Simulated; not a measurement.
# LiBa2OsO6, r2SCAN with spin-orbit coupling: a self-consistent calculation at fixed positions

Program: an electronic-structure code (development build), plane waves with its own PAW datasets. The cell matches entry 1535156 of the Crystallography Open Database, at 1.002 times its volume per atom.

## Input

Lengths are in Å, energies in eV and positions fractional. Keys for the starting density, mixing and convergence are left out.

```yaml
crystal:
  lattice:
    - [0.0, 4.055228, 4.055228]
    - [4.055228, 0.0, 4.055228]
    - [4.055228, 4.055228, 0.0]
  atoms:
    - { symbol: Li, position: [0.5, 0.5, 0.5] }
    - { symbol: Ba, position: [0.25, 0.25, 0.25] }
    - { symbol: Ba, position: [0.75, 0.75, 0.75] }
    - { symbol: Os, position: [0.0, 0.0, 0.0] }
    - { symbol: O, position: [0.767, 0.233, 0.233] }
    - { symbol: O, position: [0.233, 0.767, 0.233] }
    - { symbol: O, position: [0.233, 0.767, 0.767] }
    - { symbol: O, position: [0.767, 0.233, 0.767] }
    - { symbol: O, position: [0.233, 0.233, 0.767] }
    - { symbol: O, position: [0.767, 0.767, 0.233] }
kpoints:
  mp_grid: { grid: [4, 4, 4], shift: [0.0, 0.0, 0.0] }
magnetization:
  noncollinear: true
  spin_orbit: true
scf:
  occupations: { method: fermi_dirac, width: 0.0677 }
hamiltonian:
  pseudopotentials: { kind: paw_fr }
  xc: r2scan
basis:
  ecutwfc: 500
```

## Result

- Free energy: -26898.5066 eV per cell, -2689.8507 eV per atom (its zero depends on the PAW datasets)
- Energy extrapolated to zero smearing: -26898.4668 eV per cell
- Valence electrons: 75
- k-points at the start of the run: 8
- Spin: spinor wavefunctions, with every site's spin moment under 0.01 μB

Electrons near each atom are the smooth valence density's integral over a sphere (radii in Å: Li 1.40, Ba 1.40, Os 1.40, O 0.95). The spheres may overlap, only waves up to 11 Å⁻¹ are summed, and the values aren't ionic charges.

| Atom | Electrons |
|---|---|
| Li 1 | 3.03 |
| Ba 2 | 7.37 |
| Ba 3 | 7.37 |
| Os 4 | 16.11 |
| O 5 | 5.73 |
| O 6 | 5.73 |
| O 7 | 5.73 |
| O 8 | 5.73 |
| O 9 | 5.73 |
| O 10 | 5.73 |

Long-wave Fourier components of the smooth valence density, as its integral over the cell times exp(-iG·r), in electrons:

| h k l | d, Å | Re | Im |
|---|---|---|---|
| 0 0 1 | 4.683 | 13.2 | 0.00 |
| 0 1 0 | 4.683 | 13.2 | 0.00 |
| 1 0 0 | 4.683 | 13.2 | 0.00 |
| 1 1 1 | 4.683 | 13.2 | 0.00 |
| 0 1 1 | 4.055 | 13.3 | 0.00 |
| 1 0 1 | 4.055 | 13.3 | 0.00 |
| 1 1 0 | 4.055 | 13.3 | 0.00 |
| 0 1 -1 | 2.868 | 8.07 | 0.00 |
| 1 0 -1 | 2.868 | 8.07 | 0.00 |
| 1 1 2 | 2.868 | 8.07 | 0.00 |
| 1 2 1 | 2.868 | 8.07 | 0.00 |
| 1 -1 0 | 2.868 | 8.07 | 0.00 |
| 2 1 1 | 2.868 | 8.07 | 0.00 |
| 0 1 2 | 2.445 | 4.48 | 0.00 |

A later search on this cell and these settings reached a state 1.9 meV per atom lower, so the state above isn't the ground state.
